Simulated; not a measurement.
# O6Li4Si2, a composed functional: a self-consistent calculation at fixed positions

Program: an electronic-structure code (development build), plane waves with its own PAW datasets. The cell is strained, with displaced atoms. It was generated, and needn't be a real material.

## Input

Lengths are in Å, energies in eV and positions fractional. Keys for the starting density, mixing and convergence are left out.

```yaml
crystal:
  lattice:
    - [-0.028926, 5.385263, 0.085456]
    - [4.676917, -2.717724, 0.078171]
    - [-0.120771, -0.074052, -4.727856]
  atoms:
    - { symbol: O, position: [0.443924, 0.287902, 0.564069] }
    - { symbol: O, position: [0.560137, 0.73928, 0.079179] }
    - { symbol: O, position: [0.177766, 0.720549, 0.568359] }
    - { symbol: O, position: [0.891129, 0.313854, 0.045915] }
    - { symbol: O, position: [0.064243, 0.992544, 0.147205] }
    - { symbol: O, position: [0.87809, 0.993413, 0.637671] }
    - { symbol: Li, position: [0.464965, 0.333851, 0.997884] }
    - { symbol: Li, position: [0.552623, 0.686978, 0.491547] }
    - { symbol: Li, position: [0.1119, 0.644013, 0.024294] }
    - { symbol: Li, position: [0.823288, 0.294041, 0.480976] }
    - { symbol: Si, position: [0.140784, 0.985867, 0.446803] }
    - { symbol: Si, position: [0.803298, 0.999629, 0.956235] }
kpoints:
  mp_grid: { grid: [4, 4, 4], shift: [0.5, 0.5, 0.0] }
magnetization:
  spin_polarized: false
scf:
  occupations: { method: fermi_dirac }
  lower_state_search: "off"
hamiltonian:
  pseudopotentials: { kind: paw }
  xc: { exchange: r2scan, correlation: pbe }
basis:
  ecutwfc: 500
```

## Result

- Free energy: -5524.6262 eV per cell, -460.3855 eV per atom (its zero depends on the PAW datasets)
- Energy extrapolated to zero smearing: -5524.6262 eV per cell
- Valence electrons: 56
- k-points at the start of the run: 32
- Spin: not polarised

Electrons near each atom are the smooth valence density's integral over a sphere (radii in Å: O 0.95, Li 1.40, Si 1.40). The spheres may overlap, only waves up to 11 Å⁻¹ are summed, and the values aren't ionic charges.

| Atom | Electrons |
|---|---|
| O 1 | 5.83 |
| O 2 | 5.98 |
| O 3 | 5.81 |
| O 4 | 5.98 |
| O 5 | 6.18 |
| O 6 | 6.09 |
| Li 7 | 2.98 |
| Li 8 | 3.82 |
| Li 9 | 4.30 |
| Li 10 | 3.22 |
| Si 11 | 7.43 |
| Si 12 | 8.40 |

Long-wave Fourier components of the smooth valence density, as the integral over the cell of the density times exp(-iG·r), in electrons:

| h k l | d, Å | Re | Im |
|---|---|---|---|
| 0 0 1 | 4.721 | -0.23 | -0.76 |
| 1 -1 0 | 4.685 | 4.57 | 3.02 |
| 0 1 0 | 4.658 | 5.97 | 0.91 |
| 1 0 0 | 4.637 | 5.63 | 1.40 |
| 0 1 -1 | 3.405 | -2.49 | -0.08 |
| 1 0 -1 | 3.400 | 3.02 | 6.01 |
| 1 -1 -1 | 3.329 | -0.76 | 7.13 |
| 1 -1 1 | 3.323 | -0.17 | 5.03 |
| 0 1 1 | 3.233 | -0.22 | -0.33 |
| 1 0 1 | 3.224 | 2.31 | 3.42 |
| 1 -2 0 | 2.704 | 15.8 | 1.60 |
| 2 -1 0 | 2.692 | -16.9 | 2.31 |
| 1 1 0 | 2.676 | 12.4 | 0.78 |
| 1 1 -1 | 2.391 | 5.77 | -8.66 |

This state isn't known to be the ground state.
